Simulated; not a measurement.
# Ag2Al2O4, a composed functional: a self-consistent calculation at fixed positions

Program: an electronic-structure code (development build), plane waves with its own PAW datasets. The cell is strained, with displaced atoms. It was generated, and needn't be a real material.

## Input

Lengths are in Å, energies in eV and positions fractional. Keys for the starting density, mixing and convergence are left out.

```yaml
crystal:
  lattice:
    - [2.791265, 0.026956, 0.024204]
    - [-1.372288, 2.383241, -0.041957]
    - [0.095101, -0.135451, 10.977687]
  atoms:
    - { symbol: Ag, position: [0.336693, 0.684574, 0.250263] }
    - { symbol: Ag, position: [0.661395, 0.344949, 0.748999] }
    - { symbol: Al, position: [0.996277, 0.997426, 0.004042] }
    - { symbol: Al, position: [0.019647, 0.997934, 0.499879] }
    - { symbol: O, position: [0.335946, 0.669926, 0.080611] }
    - { symbol: O, position: [0.676787, 0.33644, 0.582258] }
    - { symbol: O, position: [0.35251, 0.675062, 0.421995] }
    - { symbol: O, position: [0.661445, 0.3277, 0.921545] }
kpoints:
  mp_grid: { grid: [7, 7, 2], shift: [0.0, 0.0, 0.5] }
magnetization:
  spin_polarized: false
scf:
  occupations: { method: gaussian, width: 0.1368 }
  lower_state_search: "off"
hamiltonian:
  pseudopotentials: { kind: paw }
  xc: { exchange: r2scan, correlation: pbe }
basis:
  ecutwfc: 500
```

## Result

- Free energy: -18567.0904 eV per cell, -2320.8863 eV per atom (its zero depends on the PAW datasets)
- Energy extrapolated to zero smearing: -18567.0904 eV per cell
- Valence electrons: 68
- k-points at the start of the run: 49
- Spin: not polarised

Electrons near each atom are the smooth valence density's integral over a sphere (radii in Å: Ag 1.40, Al 1.40, O 0.95). The spheres may overlap, only waves up to 11 Å⁻¹ are summed, and the values aren't ionic charges.

| Atom | Electrons |
|---|---|
| Ag 1 | 18.92 |
| Ag 2 | 18.96 |
| Al 3 | 5.01 |
| Al 4 | 4.97 |
| O 5 | 6.11 |
| O 6 | 6.10 |
| O 7 | 6.09 |
| O 8 | 6.06 |

Long-wave Fourier components of the smooth valence density, as the integral over the cell of the density times exp(-iG·r), in electrons:

| h k l | d, Å | Re | Im |
|---|---|---|---|
| 0 0 1 | 10.974 | -0.12 | 0.02 |
| 0 0 2 | 5.487 | -17.7 | -0.47 |
| 0 0 3 | 3.658 | 0.45 | -0.04 |
| 0 0 4 | 2.744 | 17.4 | 0.49 |
| 1 0 0 | 2.432 | -18.9 | 0.26 |
| 0 1 0 | 2.396 | -17.1 | 1.05 |
| 1 -1 0 | 2.391 | -17.6 | -0.81 |
| 1 0 1 | 2.376 | -23.7 | -0.18 |
| 1 0 -1 | 2.373 | 23.7 | -0.45 |
| 0 1 -1 | 2.353 | -24.0 | 1.59 |
| 1 -1 1 | 2.350 | 23.8 | 1.37 |
| 0 1 1 | 2.329 | 23.9 | -1.90 |
| 1 -1 -1 | 2.323 | -23.6 | -1.71 |
| 1 0 2 | 2.226 | 6.14 | -0.22 |

This state isn't known to be the ground state.
